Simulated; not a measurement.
# Sb11Ir4, PBE: a self-consistent calculation at fixed positions

Program: an electronic-structure code (development build), plane waves with its own PAW datasets. The cell is a crystal's, with a point defect. It was generated, and needn't be a real material.

## Input

Lengths are in Å, energies in eV and positions fractional. Keys for the starting density, mixing and convergence are left out.

```yaml
crystal:
  lattice:
    - [-4.625597, 4.597062, 4.643954]
    - [4.615825, -4.628425, 4.665546]
    - [4.613905, 4.616733, -4.675318]
  atoms:
    - { symbol: Sb, position: [0.496178, 0.12422, 0.305322] }
    - { symbol: Sb, position: [0.81834, 0.157619, 0.657667] }
    - { symbol: Sb, position: [0.520592, 0.866449, 0.68439] }
    - { symbol: Sb, position: [0.304495, 0.47852, 0.170291] }
    - { symbol: Sb, position: [0.645129, 0.817172, 0.117145] }
    - { symbol: Sb, position: [0.687556, 0.515785, 0.873852] }
    - { symbol: Sb, position: [0.356498, 0.18637, 0.862374] }
    - { symbol: Sb, position: [0.16405, 0.319174, 0.478373] }
    - { symbol: Sb, position: [0.177728, 0.70071, 0.81997] }
    - { symbol: Sb, position: [0.817439, 0.67784, 0.450893] }
    - { symbol: Sb, position: [0.858289, 0.339741, 0.198003] }
    - { symbol: Ir, position: [0.510996, 0.487142, 0.479256] }
    - { symbol: Ir, position: [0.008386, 0.991179, 0.50862] }
    - { symbol: Ir, position: [0.52051, 0.993495, 0.027747] }
    - { symbol: Ir, position: [0.983793, 0.513898, 0.988578] }
kpoints:
  mp_grid: { grid: [3, 3, 3], shift: [0.0, 0.0, 0.5] }
magnetization:
  spin_polarized: false
scf:
  occupations: { method: fermi_dirac }
  lower_state_search: "off"
hamiltonian:
  pseudopotentials: { kind: paw }
  xc: pbe
basis:
  ecutwfc: 420
```

## Result

- Free energy: -119064.7768 eV per cell, -7937.6518 eV per atom (its zero depends on the PAW datasets)
- Energy extrapolated to zero smearing: -119064.6541 eV per cell
- Valence electrons: 233
- k-points at the start of the run: 14
- Spin: not polarised

Electrons near each atom are the smooth valence density's integral over a sphere (radii in Å: Sb 1.40, Ir 1.40). The spheres may overlap, only waves up to 11 Å⁻¹ are summed, and the values aren't ionic charges.

| Atom | Electrons |
|---|---|
| Sb 1 | 13.42 |
| Sb 2 | 13.12 |
| Sb 3 | 13.10 |
| Sb 4 | 13.20 |
| Sb 5 | 13.61 |
| Sb 6 | 13.45 |
| Sb 7 | 13.12 |
| Sb 8 | 13.14 |
| Sb 9 | 13.19 |
| Sb 10 | 13.42 |
| Sb 11 | 13.17 |
| Ir 12 | 16.14 |
| Ir 13 | 16.24 |
| Ir 14 | 17.05 |
| Ir 15 | 16.25 |

Long-wave Fourier components of the smooth valence density, as the integral over the cell of the density times exp(-iG·r), in electrons:

| h k l | d, Å | Re | Im |
|---|---|---|---|
| 0 1 -1 | 6.571 | 1.63 | -1.29 |
| 1 0 -1 | 6.561 | -23.1 | -8.06 |
| 0 1 0 | 6.547 | -12.6 | -8.10 |
| 1 -1 0 | 6.529 | -8.81 | 8.77 |
| 1 0 0 | 6.527 | -20.0 | 15.9 |
| 0 0 1 | 6.512 | 0.91 | 0.73 |
| 1 1 -1 | 4.655 | -47.3 | -19.1 |
| 1 -1 -1 | 4.615 | -59.9 | 0.34 |
| 1 -1 1 | 4.607 | -44.1 | -11.8 |
| 1 1 -2 | 3.798 | -13.7 | 3.38 |
| 0 2 -1 | 3.796 | -4.60 | 11.2 |
| 2 0 -1 | 3.784 | -19.2 | 5.04 |
| 1 -2 1 | 3.779 | -18.4 | 10.9 |
| 1 -2 0 | 3.777 | -13.1 | 7.15 |

This state isn't known to be the ground state.
